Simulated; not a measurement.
# Y3Ga3Mg3, r2SCAN with spin-orbit coupling: a self-consistent calculation at fixed positions

Program: an electronic-structure code (development build), plane waves with its own PAW datasets. The cell is strained, with displaced atoms. It was generated, and needn't be a real material.

## Input

Lengths are in Å, energies in eV and positions fractional. Keys for the starting density, mixing and convergence are left out.

```yaml
crystal:
  lattice:
    - [3.720264, 6.538979, -0.034436]
    - [-3.916261, 6.652138, 0.118249]
    - [-0.092854, 0.029427, 4.4261]
  atoms:
    - { symbol: "Y", position: [0.577714, 0.427186, 0.504603] }
    - { symbol: "Y", position: [0.442456, 0.994346, 0.493673] }
    - { symbol: "Y", position: [0.998695, 0.572159, 0.499804] }
    - { symbol: Ga, position: [0.330608, 0.341928, 0.998245] }
    - { symbol: Ga, position: [0.662251, 0.677871, 0.988502] }
    - { symbol: Ga, position: [0.000525, 0.993052, 0.495741] }
    - { symbol: Mg, position: [0.24422, 0.754055, 0.98891] }
    - { symbol: Mg, position: [0.754596, 0.993766, 0.000705] }
    - { symbol: Mg, position: [0.99672, 0.240335, 0.009072] }
kpoints:
  mp_grid: { grid: [3, 3, 4], shift: [0.0, 0.0, 0.5] }
magnetization:
  noncollinear: true
  spin_orbit: true
scf:
  occupations: { method: methfessel_paxton, width: 0.1261 }
hamiltonian:
  pseudopotentials: { kind: paw_fr }
  xc: r2scan
basis:
  ecutwfc: 500
```

## Result

- Free energy: -28712.2461 eV per cell, -3190.2496 eV per atom (its zero depends on the PAW datasets)
- Energy extrapolated to zero smearing: -28712.2477 eV per cell
- Valence electrons: 102
- k-points at the start of the run: 18
- Spin: spinor wavefunctions, with every site's spin moment under 0.01 μB

Electrons near each atom are the smooth valence density's integral over a sphere (radii in Å: Y 1.40, Ga 1.40, Mg 1.40). The spheres may overlap, only waves up to 11 Å⁻¹ are summed, and the values aren't ionic charges.

| Atom | Electrons |
|---|---|
| Y 1 | 8.74 |
| Y 2 | 8.74 |
| Y 3 | 8.76 |
| Ga 4 | 12.04 |
| Ga 5 | 12.08 |
| Ga 6 | 12.01 |
| Mg 7 | 8.90 |
| Mg 8 | 8.92 |
| Mg 9 | 8.87 |

Long-wave Fourier components of the smooth valence density, as the integral over the cell of the density times exp(-iG·r), in electrons:

| h k l | d, Å | Re | Im |
|---|---|---|---|
| 0 1 0 | 6.689 | 2.74 | 1.93 |
| 1 1 0 | 6.593 | 2.11 | 1.22 |
| 1 0 0 | 6.521 | 2.08 | 1.00 |
| 0 0 1 | 4.423 | 13.4 | 0.60 |
| 1 2 0 | 3.858 | 15.0 | 2.62 |
| 1 -1 0 | 3.815 | 15.7 | 6.06 |
| 0 1 1 | 3.763 | -8.08 | -0.88 |
| 2 1 0 | 3.761 | 17.4 | -4.92 |
| 1 0 -1 | 3.711 | -6.81 | 0.24 |
| 1 1 1 | 3.694 | -6.72 | 0.26 |
| 1 1 -1 | 3.653 | -6.76 | -0.16 |
| 0 1 -1 | 3.620 | -5.11 | 1.36 |
| 1 0 1 | 3.613 | -6.98 | -1.87 |
| 0 2 0 | 3.345 | 5.22 | 2.59 |

This state isn't known to be the ground state.
